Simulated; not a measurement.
# V4Ru4, r2SCAN: a self-consistent calculation at fixed positions

Program: an electronic-structure code (development build), plane waves with its own PAW datasets. The cell is a slab in vacuum. It was generated, and needn't be a real material.

## Input

Lengths are in Å, energies in eV and positions fractional. Keys for the starting density, mixing and convergence are left out.

```yaml
crystal:
  lattice:
    - [2.890584, 0.0, 0.0]
    - [-0.047659, -2.972882, 0.0]
    - [0.0, 0.0, 27.63995905]
  atoms:
    - { symbol: V, position: [0.491508, 0.555634, 0.3617144] }
    - { symbol: V, position: [0.54927, 0.642068, 0.47475227] }
    - { symbol: V, position: [0.551104, 0.732492, 0.58681993] }
    - { symbol: V, position: [0.621227, 0.791577, 0.69247422] }
    - { symbol: Ru, position: [0.008741, 0.00792, 0.30752578] }
    - { symbol: Ru, position: [0.075015, 0.104888, 0.41762491] }
    - { symbol: Ru, position: [0.079706, 0.190128, 0.52735953] }
    - { symbol: Ru, position: [0.089684, 0.260396, 0.64086982] }
kpoints:
  mp_grid: { grid: [6, 6, 1], shift: [0.0, 0.0, 0.0] }
magnetization:
  spin_polarized: false
scf:
  occupations: { method: fermi_dirac }
  lower_state_search: "off"
hamiltonian:
  pseudopotentials: { kind: paw }
  xc: r2scan
efield:
  axis: 3
  dipole_correction: true
  amplitude: 0.098
basis:
  ecutwfc: 500
```

## Result

- Free energy: -35229.6745 eV per cell, -4403.7093 eV per atom (its zero depends on the PAW datasets)
- Energy extrapolated to zero smearing: -35229.4934 eV per cell
- Valence electrons: 116
- k-points at the start of the run: 20
- Spin: not polarised

Electrons near each atom are the smooth valence density's integral over a sphere (radii in Å: V 1.40, Ru 1.40). The spheres may overlap, only waves up to 11 Å⁻¹ are summed, and the values aren't ionic charges.

| Atom | Electrons |
|---|---|
| V 1 | 12.67 |
| V 2 | 12.69 |
| V 3 | 12.60 |
| V 4 | 12.27 |
| Ru 5 | 15.11 |
| Ru 6 | 15.48 |
| Ru 7 | 15.48 |
| Ru 8 | 15.58 |

Long-wave Fourier components of the smooth valence density, as its integral over the cell times exp(-iG·r), in electrons:

| h k l | d, Å | Re | Im |
|---|---|---|---|
| 0 0 1 | 27.640 | -81.9 | -0.84 |
| 0 0 2 | 13.820 | 14.1 | 0.01 |
| 0 0 3 | 9.213 | 24.6 | 1.11 |
| 0 0 4 | 6.910 | -14.3 | -0.07 |
| 0 0 5 | 5.528 | -11.2 | -2.39 |
| 0 0 6 | 4.607 | 15.0 | 2.66 |
| 0 0 7 | 3.949 | 0.41 | 0.81 |
| 0 0 8 | 3.455 | -9.07 | -4.94 |
| 0 0 9 | 3.071 | 0.65 | 5.79 |
| 0 1 0 | 2.973 | 8.19 | 0.56 |
| 0 1 1 | 2.956 | -5.71 | -2.19 |
| 0 1 -1 | 2.956 | -0.01 | 6.25 |
| 0 1 2 | 2.906 | -4.54 | -3.13 |
| 0 1 -2 | 2.906 | -6.09 | -7.75 |

This state isn't known to be the ground state.
